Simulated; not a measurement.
# Ba3MgNb2O9, r2SCAN: a self-consistent calculation at fixed positions

Program: an electronic-structure code (development build), plane waves with its own PAW datasets. The cell is strained, with displaced atoms. It was generated, and needn't be a real material.

## Input

Lengths are in Å, energies in eV and positions fractional. Keys for the starting density, mixing and convergence are left out.

```yaml
crystal:
  lattice:
    - [5.756325, -0.02489, -0.027305]
    - [-2.899718, 4.863353, 0.066397]
    - [-0.033508, 0.074742, 6.996973]
  atoms:
    - { symbol: Ba, position: [0.319109, 0.644236, 0.681473] }
    - { symbol: Ba, position: [0.65788, 0.32382, 0.34193] }
    - { symbol: Ba, position: [0.00402, 0.996244, 0.993045] }
    - { symbol: Mg, position: [0.9624, 0.000122, 0.50457] }
    - { symbol: Nb, position: [0.344357, 0.660713, 0.177739] }
    - { symbol: Nb, position: [0.66124, 0.328503, 0.821274] }
    - { symbol: O, position: [0.491216, 0.022023, 0.996369] }
    - { symbol: O, position: [0.99366, 0.49467, 0.005078] }
    - { symbol: O, position: [0.494845, 0.477035, 0.005375] }
    - { symbol: O, position: [0.164178, 0.315587, 0.329793] }
    - { symbol: O, position: [0.660943, 0.838951, 0.353496] }
    - { symbol: O, position: [0.195144, 0.808852, 0.338222] }
    - { symbol: O, position: [0.368068, 0.167376, 0.666501] }
    - { symbol: O, position: [0.85335, 0.651173, 0.66948] }
    - { symbol: O, position: [0.807907, 0.173263, 0.672556] }
kpoints:
  mp_grid: { grid: [4, 4, 3], shift: [0.5, 0.0, 0.5] }
magnetization:
  spin_polarized: false
scf:
  occupations: { method: fermi_dirac }
  lower_state_search: "off"
hamiltonian:
  pseudopotentials: { kind: paw }
  xc: r2scan
basis:
  ecutwfc: 500
```

## Result

- Free energy: -34086.9331 eV per cell, -2272.4622 eV per atom (its zero depends on the PAW datasets)
- Energy extrapolated to zero smearing: -34086.9331 eV per cell
- Valence electrons: 120
- k-points at the start of the run: 24
- Spin: not polarised

Electrons near each atom are the smooth valence density's integral over a sphere (radii in Å: Ba 1.40, Mg 1.40, Nb 1.40, O 0.95). The spheres may overlap, only waves up to 11 Å⁻¹ are summed, and the values aren't ionic charges.

| Atom | Electrons |
|---|---|
| Ba 1 | 7.44 |
| Ba 2 | 7.45 |
| Ba 3 | 7.42 |
| Mg 4 | 10.02 |
| Nb 5 | 11.94 |
| Nb 6 | 12.83 |
| O 7 | 5.84 |
| O 8 | 5.78 |
| O 9 | 5.81 |
| O 10 | 5.78 |
| O 11 | 5.80 |
| O 12 | 5.77 |
| O 13 | 5.85 |
| O 14 | 5.83 |
| O 15 | 5.87 |

Long-wave Fourier components of the smooth valence density, as the integral over the cell of the density times exp(-iG·r), in electrons:

| h k l | d, Å | Re | Im |
|---|---|---|---|
| 0 0 1 | 6.995 | 0.38 | 1.51 |
| 1 -1 0 | 4.969 | -4.66 | -0.02 |
| 1 0 0 | 4.931 | -4.23 | 1.57 |
| 0 1 0 | 4.850 | -2.38 | -3.06 |
| 1 -1 -1 | 4.088 | -24.7 | -1.22 |
| 1 0 1 | 4.036 | -24.5 | -2.32 |
| 0 1 1 | 4.027 | 1.65 | -1.25 |
| 1 0 -1 | 4.025 | 3.78 | -3.61 |
| 1 -1 1 | 4.015 | 6.14 | -4.86 |
| 0 1 -1 | 3.946 | -24.8 | -1.48 |
| 0 0 2 | 3.498 | -1.57 | 1.04 |
| 1 -1 -2 | 2.886 | 5.86 | 0.00 |
| 2 -1 0 | 2.878 | 15.8 | 3.76 |
| 0 1 2 | 2.866 | 15.7 | 1.91 |

This state isn't known to be the ground state.
